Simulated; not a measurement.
# BrO, r2SCAN: a self-consistent calculation at fixed positions

Program: an electronic-structure code (development build), plane waves with its own PAW datasets. The cell is a known structure type with other elements put in, then strained and with its atoms displaced. It was generated, and needn't be a real material.

## Input

Lengths are in Å, energies in eV and positions fractional. Keys for the starting density, mixing and convergence are left out.

```yaml
crystal:
  lattice:
    - [0.009332, 2.729749, 2.740626]
    - [2.731609, 0.021186, 2.728772]
    - [2.750235, 2.736522, 0.002559]
  atoms:
    - { symbol: Br, position: [0.985068, 0.018164, 0.986263] }
    - { symbol: O, position: [0.484582, 0.5181, 0.489981] }
kpoints:
  mp_grid: { grid: [6, 6, 6], shift: [0.0, 0.5, 0.5] }
magnetization:
  spin_polarized: false
scf:
  occupations: { method: cold, width: 0.1618 }
  lower_state_search: "off"
hamiltonian:
  pseudopotentials: { kind: paw }
  xc: r2scan
basis:
  ecutwfc: 500
```

## Result

- Free energy: -3355.7111 eV per cell, -1677.8556 eV per atom (its zero depends on the PAW datasets)
- Energy extrapolated to zero smearing: -3355.7095 eV per cell
- Valence electrons: 13
- k-points at the start of the run: 108
- Spin: not polarised

Electrons near each atom are the smooth valence density's integral over a sphere (radii in Å: Br 1.40, O 0.95). The spheres may overlap, only waves up to 11 Å⁻¹ are summed, and the values aren't ionic charges.

| Atom | Electrons |
|---|---|
| Br 1 | 5.59 |
| O 2 | 5.17 |

Long-wave Fourier components of the smooth valence density, as the integral over the cell of the density times exp(-iG·r), in electrons:

| h k l | d, Å | Re | Im |
|---|---|---|---|
| 1 1 1 | 3.166 | -1.48 | -0.01 |
| 0 0 1 | 3.162 | -1.49 | -0.03 |
| 1 0 0 | 3.151 | -1.48 | -0.15 |
| 0 1 0 | 3.133 | -1.50 | 0.17 |
| 0 1 1 | 2.736 | 6.22 | -0.27 |
| 1 1 0 | 2.733 | 6.23 | -0.11 |
| 1 0 1 | 2.722 | 6.12 | 1.03 |
| 1 1 2 | 1.940 | 3.34 | 0.39 |
| 1 0 -1 | 1.937 | 3.34 | 0.10 |
| 2 1 1 | 1.934 | 3.31 | 0.49 |
| 1 2 1 | 1.930 | 3.31 | -0.21 |
| 0 1 -1 | 1.924 | 3.25 | -0.59 |
| 1 -1 0 | 1.920 | 3.20 | 0.68 |
| 0 1 2 | 1.654 | -1.96 | -0.02 |

This state isn't known to be the ground state.
